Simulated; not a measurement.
# P2Zn4N6, r2SCAN: a self-consistent calculation at fixed positions

Program: an electronic-structure code (development build), plane waves with its own PAW datasets. The cell is a known structure type with other elements put in, at an estimated volume. It was generated, and needn't be a real material.

## Input

Lengths are in Å, energies in eV and positions fractional. Keys for the starting density, mixing and convergence are left out.

```yaml
crystal:
  lattice:
    - [4.834894, 2.791744, 0.0]
    - [4.834894, -2.791744, 0.0]
    - [0.0, 0.0, -4.699642]
  atoms:
    - { symbol: P, position: [0.366, 0.634, 0.0] }
    - { symbol: P, position: [0.634, 0.366, 0.5] }
    - { symbol: Zn, position: [0.986, 0.348, 0.062] }
    - { symbol: Zn, position: [0.014, 0.652, 0.562] }
    - { symbol: Zn, position: [0.652, 0.014, 0.062] }
    - { symbol: Zn, position: [0.348, 0.986, 0.562] }
    - { symbol: "N", position: [0.324, 0.676, 0.616] }
    - { symbol: "N", position: [0.676, 0.324, 0.116] }
    - { symbol: "N", position: [0.903, 0.397, 0.594] }
    - { symbol: "N", position: [0.097, 0.603, 0.094] }
    - { symbol: "N", position: [0.603, 0.097, 0.594] }
    - { symbol: "N", position: [0.397, 0.903, 0.094] }
kpoints:
  mp_grid: { grid: [4, 4, 4], shift: [0.0, 0.0, 0.0] }
magnetization:
  spin_polarized: false
scf:
  occupations: { method: fermi_dirac }
  lower_state_search: "off"
hamiltonian:
  pseudopotentials: { kind: paw }
  xc: r2scan
basis:
  ecutwfc: 500
```

## Result

- Free energy: -17131.4324 eV per cell, -1427.6194 eV per atom (its zero depends on the PAW datasets)
- Energy extrapolated to zero smearing: -17131.4324 eV per cell
- Valence electrons: 88
- k-points at the start of the run: 21
- Spin: not polarised

Electrons near each atom are the smooth valence density's integral over a sphere (radii in Å: P 1.39, Zn 1.40, N 1.02). The spheres may overlap, only waves up to 11 Å⁻¹ are summed, and the values aren't ionic charges.

| Atom | Electrons |
|---|---|
| P 1 | 6.76 |
| P 2 | 6.76 |
| Zn 3 | 12.08 |
| Zn 4 | 12.08 |
| Zn 5 | 12.08 |
| Zn 6 | 12.08 |
| N 7 | 5.30 |
| N 8 | 5.30 |
| N 9 | 5.16 |
| N 10 | 5.16 |
| N 11 | 5.16 |
| N 12 | 5.16 |

Long-wave Fourier components of the smooth valence density, as its integral over the cell times exp(-iG·r), in electrons:

| h k l | d, Å | Re | Im |
|---|---|---|---|
| 0 1 0 | 4.835 | 0.67 | 0.00 |
| 1 0 0 | 4.835 | 0.67 | 0.00 |
| 1 1 0 | 4.835 | -11.1 | 0.00 |
| 0 1 1 | 3.370 | -5.57 | -9.53 |
| 0 1 -1 | 3.370 | 5.57 | -9.53 |
| 1 0 1 | 3.370 | 5.57 | 9.53 |
| 1 0 -1 | 3.370 | -5.57 | 9.53 |
| 1 -1 0 | 2.792 | -38.5 | 0.00 |
| 1 2 0 | 2.792 | -18.5 | 0.00 |
| 2 1 0 | 2.792 | -18.5 | 0.00 |
| 0 2 0 | 2.418 | 9.56 | 0.00 |
| 2 0 0 | 2.418 | 9.56 | 0.00 |
| 2 2 0 | 2.417 | -16.8 | 0.00 |
| 1 -1 1 | 2.400 | 5.31 | 18.8 |

This state isn't known to be the ground state.
